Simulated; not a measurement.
# Si2UOs2, PBEsol +U with spin-orbit coupling: a self-consistent calculation at fixed positions

Program: an electronic-structure code (development build), plane waves with its own PAW datasets. The cell matches entry 1537976 of the Crystallography Open Database, at 1.048 times its volume per atom.

## Input

Lengths are in Å, energies in eV and positions fractional. Keys for the starting density, mixing and convergence are left out.

```yaml
crystal:
  lattice:
    - [0.0, 4.185718, 0.0]
    - [4.185718, 0.0, 0.0]
    - [2.092859, 2.092859, -4.899486]
  atoms:
    - { symbol: Si, position: [0.375, 0.375, 0.25] }
    - { symbol: Si, position: [0.625, 0.625, 0.75] }
    - { symbol: U, position: [0.0, 0.0, 0.0] }
    - { symbol: Os, position: [0.75, 0.25, 0.5] }
    - { symbol: Os, position: [0.25, 0.75, 0.5] }
kpoints:
  mp_grid: { grid: [5, 5, 4], shift: [0.0, 0.0, 0.0] }
magnetization:
  noncollinear: true
  spin_orbit: true
scf:
  occupations: { method: cold, width: 0.1181 }
hamiltonian:
  pseudopotentials: { kind: paw_fr }
  xc: pbesol
  hubbard:
    projectors: all-electron-ortho-atomic
    sites: [{ species: Os, l: d, u: 1.94, j: 0.35 }]
basis:
  ecutwfc: 420
```

## Result

- Free energy: -37790.9498 eV per cell, -7558.1900 eV per atom (its zero depends on the PAW datasets)
- Energy extrapolated to zero smearing: -37790.9504 eV per cell
- Valence electrons: 54
- k-points at the start of the run: 33
- Spin: spinor wavefunctions, with every site's spin moment under 0.01 μB

Electrons near each atom are the smooth valence density's integral over a sphere (radii in Å: Si 1.40, U 1.40, Os 1.40). The spheres may overlap, only waves up to 11 Å⁻¹ are summed, and the values aren't ionic charges.

| Atom | Electrons |
|---|---|
| Si 1 | 4.01 |
| Si 2 | 4.01 |
| U 3 | 10.74 |
| Os 4 | 15.10 |
| Os 5 | 15.10 |

Eigenvalues of the Hubbard occupation matrices (spin and orbital together):

- Os 4 5d: 0.59 0.59 0.66 0.66 0.70 0.70 0.80 0.80 0.82 0.82
- Os 5 5d: 0.59 0.59 0.66 0.66 0.70 0.70 0.80 0.80 0.82 0.82

Long-wave Fourier components of the smooth valence density, as the integral over the cell of the density times exp(-iG·r), in electrons:

| h k l | d, Å | Re | Im |
|---|---|---|---|
| 0 0 1 | 4.899 | -16.1 | 0.00 |
| 0 1 0 | 3.849 | 5.03 | 0.00 |
| 0 1 1 | 3.849 | 5.03 | 0.00 |
| 1 0 0 | 3.849 | 5.03 | 0.00 |
| 1 0 1 | 3.849 | 5.03 | 0.00 |
| 1 1 1 | 2.960 | -10.7 | 0.00 |
| 1 -1 0 | 2.960 | -10.7 | 0.00 |
| 0 1 2 | 2.575 | 4.92 | 0.00 |
| 0 1 -1 | 2.575 | 4.92 | 0.00 |
| 1 0 2 | 2.575 | 4.92 | 0.00 |
| 1 0 -1 | 2.575 | 4.92 | 0.00 |
| 1 1 0 | 2.533 | 18.7 | 0.00 |
| 1 1 2 | 2.533 | 18.7 | 0.00 |
| 1 -1 1 | 2.533 | 18.7 | 0.00 |

A later search on this cell and these settings reached a state 4.3 meV per atom lower, so the state above isn't the ground state. An open f shell has many self-consistent states, and a run often ends in a higher one.
